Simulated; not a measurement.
# Yb2Al2Ge2, r2SCAN: a self-consistent calculation at fixed positions

Program: an electronic-structure code (development build), plane waves with its own PAW datasets. The cell is a known structure type with other elements put in, at an estimated volume. It was generated, and needn't be a real material.

## Input

Lengths are in Å, energies in eV and positions fractional. Keys for the starting density, mixing and convergence are left out.

```yaml
crystal:
  lattice:
    - [4.086611, 0.0, 0.0]
    - [-2.043306, 3.539113, 0.0]
    - [0.0, 0.0, 7.338826]
  atoms:
    - { symbol: Yb, position: [0.0, 0.0, 0.25] }
    - { symbol: Yb, position: [0.0, 0.0, 0.75] }
    - { symbol: Al, position: [0.3333, 0.6667, 0.044] }
    - { symbol: Al, position: [0.6666, 0.3333, 0.544] }
    - { symbol: Ge, position: [0.3333, 0.6667, 0.48] }
    - { symbol: Ge, position: [0.6666, 0.3333, 0.98] }
kpoints:
  mp_grid: { grid: [5, 5, 3], shift: [0.0, 0.0, 0.0] }
magnetization:
  spin_polarized: false
scf:
  occupations: { method: fermi_dirac }
  lower_state_search: standard
hamiltonian:
  pseudopotentials: { kind: paw }
  xc: r2scan
basis:
  ecutwfc: 500
```

## Result

- Free energy: -37300.6923 eV per cell, -6216.7820 eV per atom (its zero depends on the PAW datasets)
- Energy extrapolated to zero smearing: -37300.6124 eV per cell
- Valence electrons: 82
- k-points at the start of the run: 24
- Spin: not polarised

Electrons near each atom are the smooth valence density's integral over a sphere (radii in Å: Yb 1.40, Al 1.40, Ge 1.40). The spheres may overlap, only waves up to 11 Å⁻¹ are summed, and the values aren't ionic charges.

| Atom | Electrons |
|---|---|
| Yb 1 | 22.26 |
| Yb 2 | 22.26 |
| Al 3 | 2.50 |
| Al 4 | 2.50 |
| Ge 5 | 13.39 |
| Ge 6 | 13.39 |

Long-wave Fourier components of the smooth valence density, as its integral over the cell times exp(-iG·r), in electrons:

| h k l | d, Å | Re | Im |
|---|---|---|---|
| 0 0 2 | 3.669 | -14.1 | 4.26 |
| 0 1 0 | 3.539 | 24.4 | 0.00 |
| 1 0 0 | 3.539 | 24.4 | 0.00 |
| 1 -1 0 | 3.539 | 24.4 | 0.00 |
| 0 1 1 | 3.188 | 2.51 | -16.2 |
| 0 1 -1 | 3.188 | -2.51 | -16.2 |
| 1 0 1 | 3.188 | -2.51 | 16.2 |
| 1 0 -1 | 3.188 | 2.50 | 16.2 |
| 1 -1 1 | 3.188 | 2.51 | -16.2 |
| 1 -1 -1 | 3.188 | -2.50 | -16.2 |
| 0 1 2 | 2.547 | -38.0 | -2.07 |
| 0 1 -2 | 2.547 | -38.0 | 2.07 |
| 1 0 2 | 2.547 | -38.0 | -2.08 |
| 1 0 -2 | 2.547 | -38.0 | 2.07 |

This state isn't known to be the ground state.
